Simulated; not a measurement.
# C2Li2, PBE: a self-consistent calculation at fixed positions

Program: an electronic-structure code (development build), plane waves with its own PAW datasets. The cell is disordered. It was generated, and needn't be a real material.

## Input

Lengths are in Å, energies in eV and positions fractional. Keys for the starting density, mixing and convergence are left out.

```yaml
crystal:
  lattice:
    - [3.423632, 0.044808, -0.216329]
    - [-0.054918, 3.964158, 0.344077]
    - [-0.279333, 0.101649, 3.613398]
  atoms:
    - { symbol: C, position: [0.023191, 0.419172, 0.137415] }
    - { symbol: C, position: [0.68921, 0.797415, 0.175318] }
    - { symbol: Li, position: [0.342507, 0.619923, 0.65311] }
    - { symbol: Li, position: [0.840197, 0.118445, 0.65295] }
kpoints:
  mp_grid: { grid: [5, 5, 5], shift: [0.0, 0.0, 0.5] }
magnetization:
  spin_polarized: false
scf:
  occupations: { method: gaussian, width: 0.014 }
  lower_state_search: "off"
hamiltonian:
  pseudopotentials: { kind: paw }
  xc: pbe
basis:
  ecutwfc: 420
```

## Result

- Free energy: -905.1645 eV per cell, -226.2911 eV per atom (its zero depends on the PAW datasets)
- Energy extrapolated to zero smearing: -905.1642 eV per cell
- Valence electrons: 14
- k-points at the start of the run: 63
- Spin: not polarised

Electrons near each atom are the smooth valence density's integral over a sphere (radii in Å: C 1.06, Li 1.40). The spheres may overlap, only waves up to 11 Å⁻¹ are summed, and the values aren't ionic charges.

| Atom | Electrons |
|---|---|
| C 1 | 3.25 |
| C 2 | 3.25 |
| Li 3 | 2.92 |
| Li 4 | 2.89 |

Long-wave Fourier components of the smooth valence density, as its integral over the cell times exp(-iG·r), in electrons:

| h k l | d, Å | Re | Im |
|---|---|---|---|
| 0 1 0 | 3.953 | -1.66 | 1.37 |
| 0 0 1 | 3.566 | 0.69 | -1.18 |
| 1 0 0 | 3.397 | 1.56 | 2.02 |
| 0 1 1 | 2.814 | 0.07 | 0.93 |
| 1 0 -1 | 2.651 | -0.40 | 1.30 |
| 1 1 0 | 2.589 | -0.34 | 0.01 |
| 1 -1 0 | 2.564 | -0.64 | 5.74 |
| 0 1 -1 | 2.508 | -1.50 | -0.48 |
| 1 0 1 | 2.304 | 1.68 | -0.16 |
| 1 -1 -1 | 2.286 | 1.24 | -0.27 |
| 1 1 -1 | 2.127 | -1.98 | -5.20 |
| 1 1 1 | 2.065 | -3.91 | 3.51 |
| 0 2 0 | 1.976 | -0.10 | -1.48 |
| 1 -1 1 | 1.924 | -1.25 | -1.51 |

This state isn't known to be the ground state.
